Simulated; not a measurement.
# Sr2Ir2O6, PBE: a self-consistent calculation at fixed positions

Program: an electronic-structure code (development build), plane waves with its own PAW datasets. The cell is a known structure type with other elements put in, then strained and with its atoms displaced. It was generated, and needn't be a real material.

## Input

Lengths are in Å, energies in eV and positions fractional. Keys for the starting density, mixing and convergence are left out.

```yaml
crystal:
  lattice:
    - [3.321293, -0.005833, 0.001891]
    - [1.669836, -5.215448, 0.003047]
    - [-0.004402, 0.003104, -7.6988]
  atoms:
    - { symbol: Sr, position: [0.246884, 0.507199, 0.751829] }
    - { symbol: Sr, position: [0.749736, 0.496356, 0.242778] }
    - { symbol: Ir, position: [0.9994, 0.001444, 0.999896] }
    - { symbol: Ir, position: [0.014939, 0.997574, 0.501129] }
    - { symbol: O, position: [0.916315, 0.156937, 0.75031] }
    - { symbol: O, position: [0.070981, 0.854475, 0.24624] }
    - { symbol: O, position: [0.625135, 0.741639, 0.952035] }
    - { symbol: O, position: [0.380038, 0.252212, 0.448634] }
    - { symbol: O, position: [0.37215, 0.257628, 0.050617] }
    - { symbol: O, position: [0.622021, 0.753904, 0.548356] }
kpoints:
  mp_grid: { grid: [6, 4, 3], shift: [0.5, 0.0, 0.5] }
magnetization:
  spin_polarized: false
scf:
  occupations: { method: fermi_dirac }
  lower_state_search: "off"
hamiltonian:
  pseudopotentials: { kind: paw }
  xc: pbe
basis:
  ecutwfc: 420
```

## Result

- Free energy: -34364.4923 eV per cell, -3436.4492 eV per atom (its zero depends on the PAW datasets)
- Energy extrapolated to zero smearing: -34364.3842 eV per cell
- Valence electrons: 90
- k-points at the start of the run: 36
- Spin: not polarised

Electrons near each atom are the smooth valence density's integral over a sphere (radii in Å: Sr 1.40, Ir 1.40, O 0.95). The spheres may overlap, only waves up to 11 Å⁻¹ are summed, and the values aren't ionic charges.

| Atom | Electrons |
|---|---|
| Sr 1 | 8.14 |
| Sr 2 | 8.13 |
| Ir 3 | 15.86 |
| Ir 4 | 15.87 |
| O 5 | 5.63 |
| O 6 | 5.63 |
| O 7 | 5.59 |
| O 8 | 5.58 |
| O 9 | 5.59 |
| O 10 | 5.60 |

Long-wave Fourier components of the smooth valence density, as its integral over the cell times exp(-iG·r), in electrons:

| h k l | d, Å | Re | Im |
|---|---|---|---|
| 0 0 1 | 7.699 | 0.66 | -0.07 |
| 0 1 0 | 5.213 | 18.8 | 0.01 |
| 0 1 -1 | 4.318 | -2.45 | -0.06 |
| 0 1 1 | 4.315 | 0.76 | -0.37 |
| 0 0 2 | 3.849 | 18.1 | -0.76 |
| 1 1 0 | 3.168 | 16.3 | -0.72 |
| 1 0 0 | 3.161 | 15.5 | -0.62 |
| 0 1 -2 | 3.098 | 23.9 | 0.36 |
| 0 1 2 | 3.095 | 24.3 | 0.31 |
| 1 1 -1 | 2.931 | 1.46 | 0.20 |
| 1 1 1 | 2.928 | -0.95 | 0.55 |
| 1 0 -1 | 2.925 | -0.86 | 0.85 |
| 1 0 1 | 2.924 | 1.52 | 1.08 |
| 0 2 0 | 2.606 | 5.73 | 0.39 |

This state isn't known to be the ground state.
